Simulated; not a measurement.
# Pb2Sb2N4Br2, a composed functional: a self-consistent calculation at fixed positions

Program: an electronic-structure code (development build), plane waves with its own PAW datasets. The cell is a known structure type with other elements put in, at an estimated volume. It was generated, and needn't be a real material.

## Input

Lengths are in Å, energies in eV and positions fractional. Keys for the starting density, mixing and convergence are left out.

```yaml
crystal:
  lattice:
    - [5.673132, 0.0, 0.0]
    - [2.836566, -6.199134, 0.0]
    - [0.0, 0.0, -5.516192]
  atoms:
    - { symbol: Pb, position: [0.3812, 0.2376, 0.75] }
    - { symbol: Pb, position: [0.6188, 0.7624, 0.25] }
    - { symbol: Sb, position: [0.0795, 0.841, 0.75] }
    - { symbol: Sb, position: [0.9205, 0.159, 0.25] }
    - { symbol: "N", position: [0.2183, 0.0, 0.0] }
    - { symbol: "N", position: [0.7817, 0.0, 0.5] }
    - { symbol: "N", position: [0.7817, 0.0, 0.0] }
    - { symbol: "N", position: [0.2183, 0.0, 0.5] }
    - { symbol: Br, position: [0.7458, 0.5084, 0.75] }
    - { symbol: Br, position: [0.2542, 0.4916, 0.25] }
kpoints:
  mp_grid: { grid: [4, 3, 3], shift: [0.5, 0.0, 0.0] }
magnetization:
  spin_polarized: false
scf:
  occupations: { method: gaussian, width: 0.105 }
  lower_state_search: "off"
hamiltonian:
  pseudopotentials: { kind: paw }
  xc: { exchange: { rpw86: 0.78, slater: 0.22 }, correlation: pbe }
basis:
  ecutwfc: 420
```

## Result

- Free energy: -43818.7640 eV per cell, -4381.8764 eV per atom (its zero depends on the PAW datasets)
- Energy extrapolated to zero smearing: -43818.7482 eV per cell
- Valence electrons: 92
- k-points at the start of the run: 12
- Spin: not polarised

Electrons near each atom are the smooth valence density's integral over a sphere (radii in Å: Pb 1.40, Sb 1.40, N 1.02, Br 1.40). The spheres may overlap, only waves up to 11 Å⁻¹ are summed, and the values aren't ionic charges.

| Atom | Electrons |
|---|---|
| Pb 1 | 11.84 |
| Pb 2 | 11.84 |
| Sb 3 | 13.37 |
| Sb 4 | 13.37 |
| N 5 | 4.74 |
| N 6 | 4.74 |
| N 7 | 4.74 |
| N 8 | 4.74 |
| Br 9 | 6.05 |
| Br 10 | 6.05 |

Long-wave Fourier components of the smooth valence density, as its integral over the cell times exp(-iG·r), in electrons:

| h k l | d, Å | Re | Im |
|---|---|---|---|
| 0 1 0 | 6.199 | 22.6 | 0.00 |
| 1 0 0 | 5.159 | 8.34 | 0.00 |
| 1 1 0 | 5.159 | 8.34 | 0.00 |
| 0 1 1 | 4.121 | 0.54 | 0.00 |
| 0 1 -1 | 4.121 | -0.54 | 0.00 |
| 1 0 1 | 3.768 | 14.2 | 0.00 |
| 1 0 -1 | 3.768 | -14.2 | 0.00 |
| 1 1 1 | 3.768 | -14.2 | 0.00 |
| 1 1 -1 | 3.768 | 14.2 | 0.00 |
| 1 2 0 | 3.340 | 15.0 | 0.00 |
| 1 -1 0 | 3.340 | 15.0 | 0.00 |
| 0 2 0 | 3.100 | -2.75 | 0.00 |
| 1 2 1 | 2.857 | -33.1 | 0.00 |
| 1 2 -1 | 2.857 | 33.1 | 0.00 |

This state isn't known to be the ground state.
